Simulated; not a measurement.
# Ag4Sc, PBE: a self-consistent calculation at fixed positions

Program: an electronic-structure code (development build), plane waves with its own PAW datasets. The cell is strained, with displaced atoms. It was generated, and needn't be a real material.

## Input

Lengths are in Å, energies in eV and positions fractional. Keys for the starting density, mixing and convergence are left out.

```yaml
crystal:
  lattice:
    - [-0.010268, 0.058525, 4.127875]
    - [3.291141, -3.237666, 2.00836]
    - [3.322503, 3.258761, -2.024952]
  atoms:
    - { symbol: Ag, position: [0.368182, 0.850038, 0.609067] }
    - { symbol: Ag, position: [0.220266, 0.361739, 0.843108] }
    - { symbol: Ag, position: [0.626342, 0.232704, 0.439812] }
    - { symbol: Ag, position: [0.798301, 0.559677, 0.161834] }
    - { symbol: Sc, position: [0.048234, 0.981997, 0.035323] }
kpoints:
  mp_grid: { grid: [5, 4, 4], shift: [0.5, 0.0, 0.5] }
magnetization:
  spin_polarized: false
scf:
  occupations: { method: fermi_dirac }
  lower_state_search: "off"
hamiltonian:
  pseudopotentials: { kind: paw }
  xc: pbe
basis:
  ecutwfc: 420
```

## Result

- Free energy: -32498.3537 eV per cell, -6499.6707 eV per atom (its zero depends on the PAW datasets)
- Energy extrapolated to zero smearing: -32498.3195 eV per cell
- Valence electrons: 87
- k-points at the start of the run: 40
- Spin: not polarised

Electrons near each atom are the smooth valence density's integral over a sphere (radii in Å: Ag 1.40, Sc 1.40). The spheres may overlap, only waves up to 11 Å⁻¹ are summed, and the values aren't ionic charges.

| Atom | Electrons |
|---|---|
| Ag 1 | 18.17 |
| Ag 2 | 18.24 |
| Ag 3 | 18.15 |
| Ag 4 | 18.18 |
| Sc 5 | 9.58 |

Long-wave Fourier components of the smooth valence density, as its integral over the cell times exp(-iG·r), in electrons:

| h k l | d, Å | Re | Im |
|---|---|---|---|
| 0 0 1 | 4.670 | -1.72 | 2.06 |
| 0 1 0 | 4.640 | -5.59 | -8.29 |
| 1 0 0 | 3.538 | -5.73 | -2.84 |
| 1 0 -1 | 3.509 | -5.88 | 1.30 |
| 1 1 0 | 3.493 | -2.36 | -8.18 |
| 1 1 -1 | 3.448 | -12.2 | 2.99 |
| 0 1 1 | 3.307 | -11.2 | 8.07 |
| 0 1 -1 | 3.276 | -13.4 | -4.73 |
| 1 0 1 | 2.423 | 44.1 | -6.77 |
| 1 -1 0 | 2.420 | -6.53 | -9.69 |
| 1 -1 -1 | 2.417 | 43.4 | 1.79 |
| 1 1 1 | 2.415 | -13.2 | -6.25 |
| 1 0 -2 | 2.396 | -9.39 | 3.25 |
| 1 2 0 | 2.377 | 41.4 | -1.62 |

This state isn't known to be the ground state.
